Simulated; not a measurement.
# SeH4Ba2Al2Ge2, BLYP: a self-consistent calculation at fixed positions

Program: an electronic-structure code (development build), plane waves with its own PAW datasets. The cell is a stack of two films. It was generated, and needn't be a real material.

## Input

Lengths are in Å, energies in eV and positions fractional. Keys for the starting density, mixing and convergence are left out.

```yaml
crystal:
  lattice:
    - [4.210117, -0.024193, -0.032098]
    - [2.084106, 3.572062, -0.016151]
    - [-0.110614, -0.000407, 14.476931]
  atoms:
    - { symbol: Se, position: [0.214257, 0.079181, 0.112959] }
    - { symbol: H, position: [0.51969, 0.42316, 0.172931] }
    - { symbol: H, position: [0.874196, 0.733692, 0.059485] }
    - { symbol: Ba, position: [0.792833, 0.055842, 0.532384] }
    - { symbol: Ba, position: [0.798795, 0.049787, 0.893606] }
    - { symbol: Al, position: [0.470057, 0.730166, 0.374111] }
    - { symbol: Al, position: [0.429048, 0.750475, 0.724637] }
    - { symbol: Ge, position: [0.104398, 0.385321, 0.343545] }
    - { symbol: Ge, position: [0.143877, 0.373254, 0.698232] }
    - { symbol: H, position: [0.477081, 0.729101, 0.483573] }
    - { symbol: H, position: [0.472953, 0.702923, 0.842375] }
kpoints:
  mp_grid: { grid: [5, 5, 2], shift: [0.5, 0.5, 0.5] }
magnetization:
  spin_polarized: false
scf:
  occupations: { method: fermi_dirac }
  lower_state_search: "off"
hamiltonian:
  pseudopotentials: { kind: paw }
  xc: blyp
basis:
  ecutwfc: 420
```

## Result

- Free energy: -27171.4427 eV per cell, -2470.1312 eV per atom (its zero depends on the PAW datasets)
- Energy extrapolated to zero smearing: -27171.3665 eV per cell
- Valence electrons: 74
- k-points at the start of the run: 25
- Spin: not polarised

Electrons near each atom are the smooth valence density's integral over a sphere (radii in Å: Se 1.40, H 0.66, Ba 1.40, Al 1.40, Ge 1.40). The spheres may overlap, only waves up to 11 Å⁻¹ are summed, and the values aren't ionic charges.

| Atom | Electrons |
|---|---|
| Se 1 | 14.59 |
| H 2 | 0.45 |
| H 3 | 0.51 |
| Ba 4 | 7.44 |
| Ba 5 | 7.40 |
| Al 6 | 2.45 |
| Al 7 | 2.41 |
| Ge 8 | 13.07 |
| Ge 9 | 13.29 |
| H 10 | 0.76 |
| H 11 | 0.73 |

Long-wave Fourier components of the smooth valence density, as its integral over the cell times exp(-iG·r), in electrons:

| h k l | d, Å | Re | Im |
|---|---|---|---|
| 0 0 1 | 14.476 | -3.43 | -0.68 |
| 0 0 2 | 7.238 | -5.45 | -4.85 |
| 0 0 3 | 4.825 | 6.32 | -14.8 |
| 1 0 0 | 3.648 | 16.9 | -18.2 |
| 0 0 4 | 3.619 | -17.3 | -2.08 |
| 1 1 0 | 3.612 | -18.0 | -6.27 |
| 0 1 0 | 3.584 | 2.48 | -19.5 |
| 1 0 -1 | 3.549 | 4.25 | -0.89 |
| 1 0 1 | 3.527 | -11.4 | -4.37 |
| 1 1 -1 | 3.515 | 16.7 | -10.7 |
| 1 1 1 | 3.493 | -5.04 | -4.74 |
| 0 1 -1 | 3.479 | 15.6 | 5.28 |
| 0 1 1 | 3.479 | 11.7 | -1.48 |
| 1 0 -2 | 3.275 | 6.09 | 11.5 |

This state isn't known to be the ground state.
